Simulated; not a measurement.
# SrN2C, a composed functional: a self-consistent calculation at fixed positions

Program: an electronic-structure code (development build), plane waves with its own PAW datasets. The cell is strained, with displaced atoms. It was generated, and needn't be a real material.

## Input

Lengths are in Å, energies in eV and positions fractional. Keys for the starting density, mixing and convergence are left out.

```yaml
crystal:
  lattice:
    - [1.913352, 3.344999, 0.110671]
    - [-2.078893, 3.440575, -0.00597]
    - [-1.876653, 1.254927, 4.663702]
  atoms:
    - { symbol: Sr, position: [0.482975, 0.011482, 0.498706] }
    - { symbol: "N", position: [0.07082, 0.836341, 0.244743] }
    - { symbol: "N", position: [0.914759, 0.161153, 0.754836] }
    - { symbol: C, position: [0.999505, 0.009996, 0.000705] }
kpoints:
  mp_grid: { grid: [5, 6, 4], shift: [0.5, 0.0, 0.0] }
magnetization:
  spin_polarized: false
scf:
  occupations: { method: fermi_dirac }
  lower_state_search: "off"
hamiltonian:
  pseudopotentials: { kind: paw }
  xc: { exchange: { slater: 0.45, pbe: 0.55 }, correlation: pbe }
basis:
  ecutwfc: 420
```

## Result

- Free energy: -4480.3941 eV per cell, -1120.0985 eV per atom (its zero depends on the PAW datasets)
- Energy extrapolated to zero smearing: -4480.3941 eV per cell
- Valence electrons: 24
- k-points at the start of the run: 62
- Spin: not polarised

Electrons near each atom are the smooth valence density's integral over a sphere (radii in Å: Sr 1.40, N 1.02, C 1.06). The spheres may overlap, only waves up to 11 Å⁻¹ are summed, and the values aren't ionic charges.

| Atom | Electrons |
|---|---|
| Sr 1 | 8.12 |
| N 2 | 5.53 |
| N 3 | 5.51 |
| C 4 | 5.84 |

Long-wave Fourier components of the smooth valence density, as the integral over the cell of the density times exp(-iG·r), in electrons:

| h k l | d, Å | Re | Im |
|---|---|---|---|
| 0 0 1 | 4.696 | -3.76 | -0.06 |
| 0 1 1 | 3.378 | 3.83 | 0.24 |
| 1 0 0 | 3.322 | 3.94 | -0.24 |
| 1 1 0 | 3.269 | 3.72 | 0.03 |
| 0 1 0 | 3.189 | 11.2 | -0.47 |
| 1 1 1 | 3.095 | 10.9 | 0.28 |
| 1 0 -1 | 2.956 | 10.1 | 0.62 |
| 1 0 1 | 2.520 | 2.78 | 0.30 |
| 0 1 2 | 2.442 | 2.48 | -0.34 |
| 1 1 -1 | 2.402 | 2.36 | -0.12 |
| 0 0 2 | 2.348 | -0.61 | 0.02 |
| 0 1 -1 | 2.238 | -5.83 | 0.14 |
| 1 1 2 | 2.204 | -5.64 | -0.47 |
| 1 0 -2 | 2.090 | -5.18 | -0.37 |

This state isn't known to be the ground state.
